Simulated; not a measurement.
# Au4In6Rb, a composed functional: a self-consistent calculation at fixed positions

Program: an electronic-structure code (development build), plane waves with its own PAW datasets. The cell matches entry 4339090 of the Crystallography Open Database, at 0.995 times its volume per atom.

## Input

Lengths are in Å, energies in eV and positions fractional. Keys for the starting density, mixing and convergence are left out.

```yaml
crystal:
  lattice:
    - [8.064962, 0.0, 0.0]
    - [-4.032481, 6.984466, 0.0]
    - [0.0, 0.0, 4.478016]
  atoms:
    - { symbol: Au, position: [0.3333, 0.6667, 0.0] }
    - { symbol: Au, position: [0.79309, 0.20691, 0.5] }
    - { symbol: Au, position: [0.41382, 0.20691, 0.5] }
    - { symbol: Au, position: [0.79309, 0.58618, 0.5] }
    - { symbol: In, position: [0.1965, 0.8035, 0.5] }
    - { symbol: In, position: [0.607, 0.8035, 0.5] }
    - { symbol: In, position: [0.1965, 0.393, 0.5] }
    - { symbol: In, position: [0.53468, 0.46532, 0.0] }
    - { symbol: In, position: [0.93064, 0.46532, 0.0] }
    - { symbol: In, position: [0.53468, 0.06936, 0.0] }
    - { symbol: Rb, position: [0.0, 0.0, 0.0] }
kpoints:
  mp_grid: { grid: [3, 3, 4], shift: [0.0, 0.0, 0.0] }
magnetization:
  spin_polarized: false
scf:
  occupations: { method: fermi_dirac }
  lower_state_search: "off"
hamiltonian:
  pseudopotentials: { kind: paw }
  xc: { exchange: pbe, correlation: lda }
basis:
  ecutwfc: 420
```

## Result

- Free energy: -90201.7711 eV per cell, -8200.1610 eV per atom (its zero depends on the PAW datasets)
- Energy extrapolated to zero smearing: -90201.7148 eV per cell
- Valence electrons: 163
- k-points at the start of the run: 12
- Spin: not polarised

Electrons near each atom are the smooth valence density's integral over a sphere (radii in Å: Au 1.40, In 1.40, Rb 1.40). The spheres may overlap, only waves up to 11 Å⁻¹ are summed, and the values aren't ionic charges.

| Atom | Electrons |
|---|---|
| Au 1 | 18.00 |
| Au 2 | 17.94 |
| Au 3 | 17.94 |
| Au 4 | 17.94 |
| In 5 | 11.51 |
| In 6 | 11.51 |
| In 7 | 11.51 |
| In 8 | 11.53 |
| In 9 | 11.53 |
| In 10 | 11.53 |
| Rb 11 | 7.53 |

Long-wave Fourier components of the smooth valence density, as its integral over the cell times exp(-iG·r), in electrons:

| h k l | d, Å | Re | Im |
|---|---|---|---|
| 0 1 0 | 6.984 | -20.1 | -4.70 |
| 1 0 0 | 6.984 | -20.1 | 4.70 |
| 1 -1 0 | 6.984 | -20.1 | -4.71 |
| 0 0 1 | 4.478 | -24.3 | 0.00 |
| 1 1 0 | 4.032 | 1.48 | 0.00 |
| 2 -1 0 | 4.032 | 1.48 | 0.01 |
| 1 -2 0 | 4.032 | 1.48 | 0.01 |
| 0 1 1 | 3.770 | -5.54 | 12.6 |
| 0 1 -1 | 3.770 | -5.54 | 12.6 |
| 1 0 1 | 3.770 | -5.54 | -12.6 |
| 1 0 -1 | 3.770 | -5.54 | -12.6 |
| 1 -1 1 | 3.770 | -5.54 | 12.6 |
| 1 -1 -1 | 3.770 | -5.54 | 12.6 |
| 0 2 0 | 3.492 | -8.67 | -17.2 |

This state isn't known to be the ground state.
